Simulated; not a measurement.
# PdTi2, PBE: a self-consistent calculation at fixed positions

Program: an electronic-structure code (development build), plane waves with its own PAW datasets. The cell is disordered. It was generated, and needn't be a real material.

## Input

Lengths are in Å, energies in eV and positions fractional. Keys for the starting density, mixing and convergence are left out.

```yaml
crystal:
  lattice:
    - [3.350125, 0.068215, 0.106417]
    - [1.512115, 3.638336, 0.266358]
    - [-0.33738, -0.114073, 3.999226]
  atoms:
    - { symbol: Pd, position: [0.7932, 0.235328, 0.348206] }
    - { symbol: Ti, position: [0.104744, 0.609834, 0.627395] }
    - { symbol: Ti, position: [0.418607, 0.980516, 0.971577] }
kpoints:
  mp_grid: { grid: [6, 5, 5], shift: [0.5, 0.5, 0.0] }
magnetization:
  spin_polarized: false
scf:
  occupations: { method: fermi_dirac }
  lower_state_search: "off"
hamiltonian:
  pseudopotentials: { kind: paw }
  xc: pbe
basis:
  ecutwfc: 420
```

## Result

- Free energy: -11971.2329 eV per cell, -3990.4110 eV per atom (its zero depends on the PAW datasets)
- Energy extrapolated to zero smearing: -11971.1587 eV per cell
- Valence electrons: 42
- k-points at the start of the run: 75
- Spin: not polarised

Electrons near each atom are the smooth valence density's integral over a sphere (radii in Å: Pd 1.40, Ti 1.40). The spheres may overlap, only waves up to 11 Å⁻¹ are summed, and the values aren't ionic charges.

| Atom | Electrons |
|---|---|
| Pd 1 | 17.65 |
| Ti 2 | 11.26 |
| Ti 3 | 11.14 |

Long-wave Fourier components of the smooth valence density, as its integral over the cell times exp(-iG·r), in electrons:

| h k l | d, Å | Re | Im |
|---|---|---|---|
| 0 0 1 | 4.007 | -5.53 | -3.42 |
| 0 1 0 | 3.611 | 3.09 | -6.79 |
| 1 0 0 | 3.062 | 2.59 | 3.23 |
| 1 1 0 | 3.013 | 3.99 | 0.73 |
| 0 1 1 | 2.728 | -2.32 | 0.66 |
| 0 1 -1 | 2.640 | 20.9 | 7.08 |
| 1 0 -1 | 2.509 | -21.2 | -6.21 |
| 1 1 -1 | 2.447 | -4.34 | 2.79 |
| 1 1 1 | 2.370 | -13.8 | -15.5 |
| 1 0 1 | 2.363 | 0.57 | -5.03 |
| 0 0 2 | 2.004 | 2.02 | 3.72 |
| 1 -1 0 | 1.974 | -15.9 | 0.58 |
| 1 2 0 | 1.935 | -6.05 | -14.2 |
| 1 -1 -1 | 1.813 | 0.24 | -3.83 |

This state isn't known to be the ground state.
